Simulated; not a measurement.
# LiBO4Ge, r2SCAN: a self-consistent calculation at fixed positions

Program: an electronic-structure code (development build), plane waves with its own PAW datasets. The cell is a known structure type with other elements put in, at an estimated volume. It was generated, and needn't be a real material.

## Input

Lengths are in Å, energies in eV and positions fractional. Keys for the starting density, mixing and convergence are left out.

```yaml
crystal:
  lattice:
    - [0.0, 4.446889, 0.0]
    - [4.446889, 0.0, 0.0]
    - [2.223445, 2.223445, -3.441587]
  atoms:
    - { symbol: Li, position: [0.5, 0.5, 0.0] }
    - { symbol: B, position: [0.75, 0.25, 0.5] }
    - { symbol: O, position: [0.283, 0.3984, 0.743] }
    - { symbol: O, position: [0.6016, 0.026, 0.257] }
    - { symbol: O, position: [0.974, 0.8586, 0.743] }
    - { symbol: O, position: [0.1414, 0.717, 0.257] }
    - { symbol: Ge, position: [0.0, 0.0, 0.0] }
kpoints:
  mp_grid: { grid: [5, 5, 5], shift: [0.0, 0.0, 0.0] }
magnetization:
  spin_polarized: false
scf:
  occupations: { method: cold, width: 0.0444 }
  lower_state_search: "off"
hamiltonian:
  pseudopotentials: { kind: paw }
  xc: r2scan
basis:
  ecutwfc: 500
```

## Result

- Free energy: -6931.6699 eV per cell, -990.2386 eV per atom (its zero depends on the PAW datasets)
- Energy extrapolated to zero smearing: -6931.6699 eV per cell
- Valence electrons: 44
- k-points at the start of the run: 21
- Spin: not polarised

Electrons near each atom are the smooth valence density's integral over a sphere (radii in Å: Li 1.40, B 1.15, O 0.95, Ge 1.40). The spheres may overlap, only waves up to 11 Å⁻¹ are summed, and the values aren't ionic charges.

| Atom | Electrons |
|---|---|
| Li 1 | 3.27 |
| B 2 | 1.90 |
| O 3 | 5.73 |
| O 4 | 5.73 |
| O 5 | 5.73 |
| O 6 | 5.73 |
| Ge 7 | 16.75 |

Long-wave Fourier components of the smooth valence density, as its integral over the cell times exp(-iG·r), in electrons:

| h k l | d, Å | Re | Im |
|---|---|---|---|
| 0 1 0 | 3.735 | 11.5 | 3.57 |
| 0 1 1 | 3.735 | 11.5 | -3.57 |
| 1 0 0 | 3.735 | 11.5 | -3.57 |
| 1 0 1 | 3.735 | 11.5 | 3.57 |
| 0 0 1 | 3.442 | 10.0 | 0.00 |
| 1 -1 0 | 3.144 | 9.29 | 0.00 |
| 1 1 1 | 3.144 | 9.29 | 0.00 |
| 1 1 0 | 2.321 | 10.5 | 11.9 |
| 1 -1 1 | 2.321 | 10.5 | 11.9 |
| 1 -1 -1 | 2.321 | 10.5 | -11.9 |
| 1 1 2 | 2.321 | 10.5 | -11.9 |
| 0 2 1 | 2.223 | 0.75 | 0.00 |
| 2 0 1 | 2.223 | 0.75 | 0.00 |
| 0 1 -1 | 2.039 | 3.88 | 3.13 |

This state isn't known to be the ground state.
